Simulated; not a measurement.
# Li2Yb2Cl8, a composed functional: a self-consistent calculation at fixed positions

Program: an electronic-structure code (development build), plane waves with its own PAW datasets. The cell is a known structure type with other elements put in, at an estimated volume. It was generated, and needn't be a real material.

## Input

Lengths are in Å, energies in eV and positions fractional. Keys for the starting density, mixing and convergence are left out.

```yaml
crystal:
  lattice:
    - [0.0, 6.238398, 0.0]
    - [6.238398, 0.0, 0.0]
    - [3.119199, 3.119199, -6.433443]
  atoms:
    - { symbol: Li, position: [0.375, 0.125, 0.75] }
    - { symbol: Li, position: [0.625, 0.875, 0.25] }
    - { symbol: Yb, position: [0.875, 0.625, 0.75] }
    - { symbol: Yb, position: [0.125, 0.375, 0.25] }
    - { symbol: Cl, position: [0.8725, 0.673, 0.0872] }
    - { symbol: Cl, position: [0.173, 0.0403, 0.5872] }
    - { symbol: Cl, position: [0.5403, 0.2398, 0.0872] }
    - { symbol: Cl, position: [0.7398, 0.3725, 0.5872] }
    - { symbol: Cl, position: [0.1275, 0.327, 0.9128] }
    - { symbol: Cl, position: [0.827, 0.9597, 0.4128] }
    - { symbol: Cl, position: [0.4597, 0.7602, 0.9128] }
    - { symbol: Cl, position: [0.2602, 0.6275, 0.4128] }
kpoints:
  mp_grid: { grid: [3, 3, 3], shift: [0.0, 0.0, 0.5] }
magnetization:
  spin_polarized: false
scf:
  occupations: { method: fermi_dirac, width: 0.0394 }
  lower_state_search: "off"
hamiltonian:
  pseudopotentials: { kind: paw }
  xc: { exchange: rpw86, correlation: none }
basis:
  ecutwfc: 420
```

## Result

- Free energy: -36546.1295 eV per cell, -3045.5108 eV per atom (its zero depends on the PAW datasets)
- Energy extrapolated to zero smearing: -36546.0541 eV per cell
- Valence electrons: 110
- k-points at the start of the run: 6
- Spin: not polarised

Electrons near each atom are the smooth valence density's integral over a sphere (radii in Å: Li 1.40, Yb 1.40, Cl 1.28). The spheres may overlap, only waves up to 11 Å⁻¹ are summed, and the values aren't ionic charges.

| Atom | Electrons |
|---|---|
| Li 1 | 3.05 |
| Li 2 | 3.05 |
| Yb 3 | 21.90 |
| Yb 4 | 21.90 |
| Cl 5 | 6.28 |
| Cl 6 | 6.28 |
| Cl 7 | 6.28 |
| Cl 8 | 6.28 |
| Cl 9 | 6.28 |
| Cl 10 | 6.28 |
| Cl 11 | 6.28 |
| Cl 12 | 6.28 |

Long-wave Fourier components of the smooth valence density, as its integral over the cell times exp(-iG·r), in electrons:

| h k l | d, Å | Re | Im |
|---|---|---|---|
| 0 1 0 | 5.613 | -27.4 | 0.00 |
| 0 1 1 | 5.613 | -27.4 | 0.00 |
| 1 0 0 | 5.613 | 27.4 | 0.00 |
| 1 0 1 | 5.613 | -27.4 | 0.00 |
| 1 1 0 | 3.638 | -38.0 | 0.00 |
| 1 1 2 | 3.638 | 38.0 | 0.00 |
| 1 -1 1 | 3.638 | 38.0 | 0.00 |
| 1 -1 -1 | 3.638 | -38.0 | 0.00 |
| 0 1 2 | 3.534 | 13.5 | 0.00 |
| 0 1 -1 | 3.534 | 13.5 | 0.00 |
| 1 0 2 | 3.534 | -13.5 | 0.00 |
| 1 0 -1 | 3.534 | 13.5 | 0.00 |
| 0 0 2 | 3.217 | -23.5 | 0.00 |
| 0 2 1 | 3.119 | 16.1 | 0.00 |

This state isn't known to be the ground state.
